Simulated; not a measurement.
# Ta2O7SrCu2, r2SCAN: a self-consistent calculation at fixed positions

Program: an electronic-structure code (development build), plane waves with its own PAW datasets. The cell is a known structure type with other elements put in, at an estimated volume. It was generated, and needn't be a real material.

## Input

Lengths are in Å, energies in eV and positions fractional. Keys for the starting density, mixing and convergence are left out.

```yaml
crystal:
  lattice:
    - [0.0, 4.010423, 0.0]
    - [4.010423, 0.0, 0.0]
    - [2.005212, 2.005212, -9.239437]
  atoms:
    - { symbol: Ta, position: [0.38532, 0.38532, 0.22936] }
    - { symbol: Ta, position: [0.61468, 0.61468, 0.77064] }
    - { symbol: O, position: [0.2817, 0.2817, 0.4366] }
    - { symbol: O, position: [0.7183, 0.7183, 0.5634] }
    - { symbol: O, position: [0.6014, 0.1014, 0.7972] }
    - { symbol: O, position: [0.1014, 0.6014, 0.7972] }
    - { symbol: O, position: [0.3986, 0.8986, 0.2028] }
    - { symbol: O, position: [0.8986, 0.3986, 0.2028] }
    - { symbol: Sr, position: [0.0, 0.0, 0.0] }
    - { symbol: O, position: [0.5, 0.5, 0.0] }
    - { symbol: Cu, position: [0.75, 0.25, 0.5] }
    - { symbol: Cu, position: [0.25, 0.75, 0.5] }
kpoints:
  mp_grid: { grid: [5, 5, 2], shift: [0.0, 0.0, 0.0] }
magnetization:
  spin_polarized: false
scf:
  occupations: { method: fermi_dirac }
  lower_state_search: "off"
hamiltonian:
  pseudopotentials: { kind: paw }
  xc: r2scan
basis:
  ecutwfc: 500
```

## Result

- Free energy: -40697.1321 eV per cell, -3391.4277 eV per atom (its zero depends on the PAW datasets)
- Energy extrapolated to zero smearing: -40697.1060 eV per cell
- Valence electrons: 116
- k-points at the start of the run: 18
- Spin: not polarised

Electrons near each atom are the smooth valence density's integral over a sphere (radii in Å: Ta 1.40, O 0.95, Sr 1.40, Cu 1.40). The spheres may overlap, only waves up to 11 Å⁻¹ are summed, and the values aren't ionic charges.

| Atom | Electrons |
|---|---|
| Ta 1 | 11.68 |
| Ta 2 | 11.68 |
| O 3 | 5.82 |
| O 4 | 5.82 |
| O 5 | 5.79 |
| O 6 | 5.79 |
| O 7 | 5.79 |
| O 8 | 5.79 |
| Sr 9 | 8.03 |
| O 10 | 5.76 |
| Cu 11 | 18.59 |
| Cu 12 | 18.59 |

Long-wave Fourier components of the smooth valence density, as its integral over the cell times exp(-iG·r), in electrons:

| h k l | d, Å | Re | Im |
|---|---|---|---|
| 0 0 1 | 9.239 | -22.7 | 0.00 |
| 0 0 2 | 4.620 | 17.6 | 0.00 |
| 0 1 0 | 3.919 | -13.4 | 0.00 |
| 1 0 0 | 3.919 | -13.4 | 0.00 |
| 0 1 1 | 3.919 | -13.4 | 0.00 |
| 1 0 1 | 3.919 | -13.4 | 0.00 |
| 0 1 2 | 3.361 | 13.7 | 0.00 |
| 0 1 -1 | 3.361 | 13.7 | 0.00 |
| 1 0 2 | 3.361 | 13.7 | 0.00 |
| 1 0 -1 | 3.361 | 13.7 | 0.00 |
| 0 0 3 | 3.080 | -42.7 | 0.00 |
| 1 1 1 | 2.836 | -16.7 | 0.00 |
| 1 -1 0 | 2.836 | -16.7 | 0.00 |
| 0 1 3 | 2.718 | 2.93 | 0.00 |

This state isn't known to be the ground state.
